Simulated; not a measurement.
# FeAlF5, a composed functional: a self-consistent calculation at fixed positions

Program: an electronic-structure code (development build), plane waves with its own PAW datasets. The cell is strained, with displaced atoms. It was generated, and needn't be a real material.

## Input

Lengths are in Å, energies in eV and positions fractional. Keys for the starting density, mixing and convergence are left out.

```yaml
crystal:
  lattice:
    - [0.003486, 0.007643, 3.605535]
    - [3.775621, -3.117022, 1.799743]
    - [3.768985, 3.113249, -1.792464]
  atoms:
    - { symbol: Fe, position: [0.991872, 0.010191, 0.007938] }
    - { symbol: Al, position: [0.980679, 0.508449, 0.486084] }
    - { symbol: F, position: [0.991218, 0.732824, 0.745004] }
    - { symbol: F, position: [0.987694, 0.236991, 0.261954] }
    - { symbol: F, position: [0.488998, 0.509168, 0.480343] }
    - { symbol: F, position: [0.703301, 0.791176, 0.197444] }
    - { symbol: F, position: [0.304802, 0.210791, 0.793201] }
kpoints:
  mp_grid: { grid: [6, 4, 4], shift: [0.0, 0.5, 0.5] }
magnetization:
  spin_polarized: true
scf:
  occupations: { method: gaussian, width: 0.0433 }
hamiltonian:
  pseudopotentials: { kind: paw }
  xc: { exchange: r2scan, correlation: pbe }
basis:
  ecutwfc: 500
```

## Result

- Free energy: -9082.4130 eV per cell, -1297.4876 eV per atom (its zero depends on the PAW datasets)
- Energy extrapolated to zero smearing: -9082.4130 eV per cell
- Valence electrons: 54
- k-points at the start of the run: 48
- Spin: collinear
- Total spin moment of the cell: about 4.0 μB

Electrons near each atom are the smooth valence density's integral over a sphere (radii in Å: Fe 1.40, Al 1.40, F 0.96). The spheres may overlap, only waves up to 11 Å⁻¹ are summed, and the values aren't ionic charges. The spin moments are the program's own, from other spheres that don't overlap.

| Atom | Electrons | Spin moment, μB |
|---|---|---|
| Fe 1 | 15.36 | 3.29 |
| Al 2 | 4.29 | 0.00 |
| F 3 | 6.81 | 0.03 |
| F 4 | 6.84 | 0.07 |
| F 5 | 6.87 | 0.00 |
| F 6 | 6.83 | 0.04 |
| F 7 | 6.80 | 0.04 |

Long-wave Fourier components of the smooth valence density, as its integral over the cell times exp(-iG·r), in electrons:

| h k l | d, Å | Re | Im |
|---|---|---|---|
| 0 1 0 | 4.810 | 8.81 | -0.43 |
| 0 0 1 | 4.805 | 8.95 | -1.40 |
| 0 1 1 | 3.772 | 19.2 | -1.63 |
| 1 1 0 | 3.256 | 5.50 | 0.25 |
| 1 0 -1 | 3.251 | 4.71 | 1.40 |
| 1 0 0 | 3.127 | 14.0 | 1.10 |
| 0 1 -1 | 3.119 | 19.0 | 0.40 |
| 1 1 -1 | 3.116 | 14.7 | 3.27 |
| 1 1 1 | 2.409 | -7.68 | -2.59 |
| 1 -1 -1 | 2.406 | -7.03 | 1.86 |
| 0 2 0 | 2.405 | -3.19 | -3.55 |
| 1 2 0 | 2.405 | -5.86 | -2.92 |
| 0 0 2 | 2.402 | -2.88 | 0.14 |
| 1 0 -2 | 2.400 | -6.92 | 1.55 |

This state isn't known to be the ground state.
